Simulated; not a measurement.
# Pd2H8Rb3, revPBE: a self-consistent calculation at fixed positions

Program: an electronic-structure code (development build), plane waves with its own PAW datasets. The cell is a crystal's, with a point defect. It was generated, and needn't be a real material.

## Input

Lengths are in Å, energies in eV and positions fractional. Keys for the starting density, mixing and convergence are left out.

```yaml
crystal:
  lattice:
    - [6.030532, 0.106971, -0.055701]
    - [0.106971, 5.862747, -0.01064]
    - [-0.081205, -0.015512, 8.762771]
  atoms:
    - { symbol: Pd, position: [0.00564, 0.000681, 0.980546] }
    - { symbol: Pd, position: [0.484934, 0.510838, 0.50372] }
    - { symbol: H, position: [0.207704, 0.2441, 0.031948] }
    - { symbol: H, position: [0.322712, 0.742995, 0.486994] }
    - { symbol: H, position: [0.787408, 0.792069, 0.979861] }
    - { symbol: H, position: [0.728503, 0.264852, 0.507591] }
    - { symbol: H, position: [0.999601, 0.992229, 0.191988] }
    - { symbol: H, position: [0.492838, 0.473266, 0.701921] }
    - { symbol: H, position: [0.48185, 0.501799, 0.298237] }
    - { symbol: H, position: [0.997982, 0.985704, 0.801466] }
    - { symbol: Rb, position: [0.034599, 0.51371, 0.263471] }
    - { symbol: Rb, position: [0.989651, 0.483397, 0.774302] }
    - { symbol: Rb, position: [0.519222, 0.000132, 0.765186] }
kpoints:
  mp_grid: { grid: [3, 3, 2], shift: [0.5, 0.0, 0.5] }
magnetization:
  spin_polarized: false
scf:
  occupations: { method: fermi_dirac }
  lower_state_search: "off"
hamiltonian:
  pseudopotentials: { kind: paw }
  xc: revpbe
basis:
  ecutwfc: 420
```

## Result

- Free energy: -23899.9190 eV per cell, -1838.4553 eV per atom (its zero depends on the PAW datasets)
- Energy extrapolated to zero smearing: -23899.7816 eV per cell
- Valence electrons: 71
- k-points at the start of the run: 9
- Spin: not polarised

Electrons near each atom are the smooth valence density's integral over a sphere (radii in Å: Pd 1.40, H 0.66, Rb 1.40). The spheres may overlap, only waves up to 11 Å⁻¹ are summed, and the values aren't ionic charges.

| Atom | Electrons |
|---|---|
| Pd 1 | 17.34 |
| Pd 2 | 17.29 |
| H 3 | 0.58 |
| H 4 | 0.65 |
| H 5 | 0.61 |
| H 6 | 0.57 |
| H 7 | 0.59 |
| H 8 | 0.64 |
| H 9 | 0.60 |
| H 10 | 0.72 |
| Rb 11 | 7.46 |
| Rb 12 | 7.47 |
| Rb 13 | 7.47 |

Long-wave Fourier components of the smooth valence density, as its integral over the cell times exp(-iG·r), in electrons:

| h k l | d, Å | Re | Im |
|---|---|---|---|
| 0 0 1 | 8.762 | 1.23 | 10.1 |
| 1 0 0 | 6.027 | 6.87 | -2.30 |
| 0 1 0 | 5.860 | -6.64 | 0.80 |
| 1 0 -1 | 5.009 | 35.3 | 5.86 |
| 1 0 1 | 4.923 | 29.3 | -3.60 |
| 0 1 -1 | 4.878 | 30.7 | -9.04 |
| 0 1 1 | 4.864 | 33.0 | 6.71 |
| 0 0 2 | 4.381 | 11.5 | 6.66 |
| 1 1 0 | 4.279 | 15.1 | 1.57 |
| 1 -1 0 | 4.128 | 14.5 | 3.90 |
| 1 1 -1 | 3.868 | -5.87 | 2.72 |
| 1 1 1 | 3.822 | -2.54 | -4.00 |
| 1 -1 -1 | 3.749 | 2.44 | 0.59 |
| 1 -1 1 | 3.719 | 2.72 | -5.80 |

This state isn't known to be the ground state.
